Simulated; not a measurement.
# BiW3Cs, PBE: a self-consistent calculation at fixed positions

Program: an electronic-structure code (development build), plane waves with its own PAW datasets. The cell is a known structure type with other elements put in, at an estimated volume. It was generated, and needn't be a real material.

## Input

Lengths are in Å, energies in eV and positions fractional. Keys for the starting density, mixing and convergence are left out.

```yaml
crystal:
  lattice:
    - [4.9988122, 0.0, 0.0]
    - [0.0, 4.9988122, 0.0]
    - [0.0, 0.0, 4.9988122]
  atoms:
    - { symbol: Bi, position: [0.0, 0.0, 0.0] }
    - { symbol: W, position: [0.5, 0.0, 0.0], spin: 1, spin_axis: [-0.96084, 0.27692, -0.00956] }
    - { symbol: W, position: [0.0, 0.5, 0.0], spin: 1, spin_axis: [0.08695, 0.95033, -0.29886] }
    - { symbol: W, position: [0.0, 0.0, 0.5], spin: 1, spin_axis: [-0.99571, -0.08255, 0.0417] }
    - { symbol: Cs, position: [0.5, 0.5, 0.5] }
kpoints:
  mp_grid: { grid: [4, 4, 4], shift: [0.5, 0.5, 0.5] }
magnetization:
  noncollinear: true
  spin_orbit: false
scf:
  occupations: { method: fermi_dirac }
hamiltonian:
  pseudopotentials: { kind: paw }
  xc: pbe
basis:
  ecutwfc: 420
```

## Result

- Free energy: -49205.0513 eV per cell, -9841.0103 eV per atom (its zero depends on the PAW datasets)
- Energy extrapolated to zero smearing: -49204.9263 eV per cell
- Valence electrons: 66
- k-points at the start of the run: 8
- Spin: spinor wavefunctions
- Total spin moment of the cell: about (0.0, 0.0, 0.0) μB

Electrons near each atom are the smooth valence density's integral over a sphere (radii in Å: Bi 1.40, W 1.40, Cs 1.40). The spheres may overlap, only waves up to 11 Å⁻¹ are summed, and the values aren't ionic charges. The spin moments are the program's own, under a smooth weight round each atom that overlaps its neighbours', so an atom can show some of a neighbour's spin and they needn't add up to the total.

| Atom | Electrons | Spin moment (x, y, z), μB |
|---|---|---|
| Bi 1 | 13.91 | 0.00, 0.00, 0.00 |
| W 2 | 12.34 | -0.73, 0.45, 0.07 |
| W 3 | 12.34 | 0.74, 0.40, -0.19 |
| W 4 | 12.34 | -0.01, -0.85, 0.12 |
| Cs 5 | 6.75 | 0.00, 0.00, 0.00 |

Long-wave Fourier components of the smooth valence density, as its integral over the cell times exp(-iG·r), in electrons:

| h k l | d, Å | Re | Im |
|---|---|---|---|
| 0 0 1 | 4.999 | 16.5 | 0.00 |
| 0 1 0 | 4.999 | 16.5 | 0.00 |
| 1 0 0 | 4.999 | 16.5 | 0.00 |
| 0 1 1 | 3.535 | 4.60 | 0.00 |
| 0 1 -1 | 3.535 | 4.60 | 0.00 |
| 1 0 1 | 3.535 | 4.60 | 0.00 |
| 1 0 -1 | 3.535 | 4.60 | 0.00 |
| 1 1 0 | 3.535 | 4.60 | 0.00 |
| 1 -1 0 | 3.535 | 4.60 | 0.00 |
| 1 1 1 | 2.886 | -16.0 | 0.00 |
| 1 1 -1 | 2.886 | -16.0 | 0.00 |
| 1 -1 1 | 2.886 | -16.0 | 0.00 |
| 1 -1 -1 | 2.886 | -16.0 | 0.00 |
| 0 0 2 | 2.499 | 25.4 | 0.00 |

This state isn't known to be the ground state.
